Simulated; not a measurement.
# Cl6HfTe4, a composed functional: a self-consistent calculation at fixed positions

Program: an electronic-structure code (development build), plane waves with its own PAW datasets. The cell is strained, with displaced atoms. It was generated, and needn't be a real material.

## Input

Lengths are in Å, energies in eV and positions fractional. Keys for the starting density, mixing and convergence are left out.

```yaml
crystal:
  lattice:
    - [6.913194, 0.053759, 0.019907]
    - [0.693086, 6.657631, -0.028142]
    - [2.022002, 1.949596, 7.307015]
  atoms:
    - { symbol: Cl, position: [0.120082, 0.64079, 0.106584] }
    - { symbol: Cl, position: [0.868965, 0.341653, 0.888325] }
    - { symbol: Hf, position: [0.997381, 0.999398, 0.997423] }
    - { symbol: Cl, position: [0.207861, 0.015951, 0.690875] }
    - { symbol: Cl, position: [0.774116, 0.96024, 0.309292] }
    - { symbol: Cl, position: [0.274302, 0.127367, 0.082191] }
    - { symbol: Cl, position: [0.724245, 0.870301, 0.919826] }
    - { symbol: Te, position: [0.489121, 0.428828, 0.289765] }
    - { symbol: Te, position: [0.500888, 0.566146, 0.725334] }
    - { symbol: Te, position: [0.274666, 0.695468, 0.465905] }
    - { symbol: Te, position: [0.724177, 0.340925, 0.531779] }
kpoints:
  mp_grid: { grid: [3, 3, 3], shift: [0.0, 0.0, 0.5] }
magnetization:
  spin_polarized: false
scf:
  occupations: { method: fermi_dirac }
  lower_state_search: "off"
hamiltonian:
  pseudopotentials: { kind: paw }
  xc:
    exchange: { pbe: { weight: 1.0, kappa: 0.479, mu: 0.1489 } }
    correlation: lyp
basis:
  ecutwfc: 420
```

## Result

- Free energy: -49613.5179 eV per cell, -4510.3198 eV per atom (its zero depends on the PAW datasets)
- Energy extrapolated to zero smearing: -49613.5148 eV per cell
- Valence electrons: 132
- k-points at the start of the run: 14
- Spin: not polarised

Electrons near each atom are the smooth valence density's integral over a sphere (radii in Å: Cl 1.28, Hf 1.40, Te 1.40). The spheres may overlap, only waves up to 11 Å⁻¹ are summed, and the values aren't ionic charges.

| Atom | Electrons |
|---|---|
| Cl 1 | 6.21 |
| Cl 2 | 6.25 |
| Hf 3 | 24.01 |
| Cl 4 | 6.23 |
| Cl 5 | 6.21 |
| Cl 6 | 6.19 |
| Cl 7 | 6.21 |
| Te 8 | 14.02 |
| Te 9 | 14.04 |
| Te 10 | 13.99 |
| Te 11 | 14.07 |

Long-wave Fourier components of the smooth valence density, as its integral over the cell times exp(-iG·r), in electrons:

| h k l | d, Å | Re | Im |
|---|---|---|---|
| 0 0 1 | 7.310 | 6.22 | 0.52 |
| 1 0 0 | 6.664 | 0.28 | -0.05 |
| 0 1 0 | 6.438 | -0.80 | 1.67 |
| 1 0 1 | 5.658 | 29.3 | 1.26 |
| 0 1 1 | 5.577 | 34.1 | -1.21 |
| 1 1 1 | 4.842 | 13.2 | 5.11 |
| 1 1 0 | 4.734 | 60.1 | -0.98 |
| 1 -1 0 | 4.533 | 23.9 | -1.55 |
| 1 0 -1 | 4.418 | 38.8 | 0.05 |
| 0 1 -1 | 4.322 | 35.4 | -0.72 |
| 1 -1 -1 | 3.873 | 32.1 | 2.29 |
| 1 -1 1 | 3.833 | 27.4 | 3.39 |
| 0 0 2 | 3.655 | 19.2 | 2.77 |
| 1 0 2 | 3.595 | 24.5 | -0.88 |

This state isn't known to be the ground state.
